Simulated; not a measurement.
# Br4Bi2Ag2Sn2, r2SCAN: a self-consistent calculation at fixed positions

Program: an electronic-structure code (development build), plane waves with its own PAW datasets. The cell is a known structure type with other elements put in, then strained and with its atoms displaced. It was generated, and needn't be a real material.

## Input

Lengths are in Å, energies in eV and positions fractional. Keys for the starting density, mixing and convergence are left out.

```yaml
crystal:
  lattice:
    - [4.102261, 1.3e-05, 1.3e-05]
    - [2.051108, -7.083216, -0.000185]
    - [-2.9e-05, -0.000247, -9.115206]
  atoms:
    - { symbol: Br, position: [0.340855, 0.31194, 0.443093] }
    - { symbol: Br, position: [0.634222, 0.701154, 0.931845] }
    - { symbol: Br, position: [0.699927, 0.688109, 0.551713] }
    - { symbol: Br, position: [0.325165, 0.318431, 0.05447] }
    - { symbol: Bi, position: [0.343246, 0.403612, 0.759353] }
    - { symbol: Bi, position: [0.701137, 0.606576, 0.257466] }
    - { symbol: Ag, position: [0.999036, 0.010897, 0.485741] }
    - { symbol: Ag, position: [0.02452, 0.977283, 0.00507] }
    - { symbol: Sn, position: [0.893155, 0.15424, 0.754354] }
    - { symbol: Sn, position: [0.065676, 0.836171, 0.244369] }
kpoints:
  mp_grid: { grid: [5, 3, 2], shift: [0.0, 0.0, 0.0] }
magnetization:
  spin_polarized: false
scf:
  occupations: { method: fermi_dirac }
  lower_state_search: "off"
hamiltonian:
  pseudopotentials: { kind: paw }
  xc: r2scan
basis:
  ecutwfc: 500
```

## Result

- Free energy: -63276.9052 eV per cell, -6327.6905 eV per atom (its zero depends on the PAW datasets)
- Energy extrapolated to zero smearing: -63276.7918 eV per cell
- Valence electrons: 124
- k-points at the start of the run: 16
- Spin: not polarised

Electrons near each atom are the smooth valence density's integral over a sphere (radii in Å: Br 1.40, Bi 1.40, Ag 1.40, Sn 1.40). The spheres may overlap, only waves up to 11 Å⁻¹ are summed, and the values aren't ionic charges.

| Atom | Electrons |
|---|---|
| Br 1 | 6.07 |
| Br 2 | 6.07 |
| Br 3 | 6.08 |
| Br 4 | 6.08 |
| Bi 5 | 12.94 |
| Bi 6 | 12.96 |
| Ag 7 | 18.05 |
| Ag 8 | 18.15 |
| Sn 9 | 12.49 |
| Sn 10 | 12.66 |

Long-wave Fourier components of the smooth valence density, as its integral over the cell times exp(-iG·r), in electrons:

| h k l | d, Å | Re | Im |
|---|---|---|---|
| 0 0 1 | 9.115 | 0.84 | -1.89 |
| 0 1 0 | 7.083 | 18.4 | 2.62 |
| 0 1 1 | 5.593 | 27.1 | 1.09 |
| 0 1 -1 | 5.593 | -26.2 | 4.59 |
| 0 0 2 | 4.558 | 2.06 | 4.74 |
| 1 0 0 | 3.940 | 29.4 | 1.02 |
| 1 1 0 | 3.940 | 33.0 | 2.80 |
| 0 1 2 | 3.833 | 30.2 | 0.11 |
| 0 1 -2 | 3.833 | 28.4 | 0.06 |
| 1 0 -1 | 3.617 | -3.15 | 1.30 |
| 1 1 1 | 3.617 | -4.19 | 3.54 |
| 1 1 -1 | 3.617 | 7.27 | -1.45 |
| 1 0 1 | 3.617 | 1.81 | -9.52 |
| 0 2 0 | 3.542 | 14.3 | 1.96 |

This state isn't known to be the ground state.
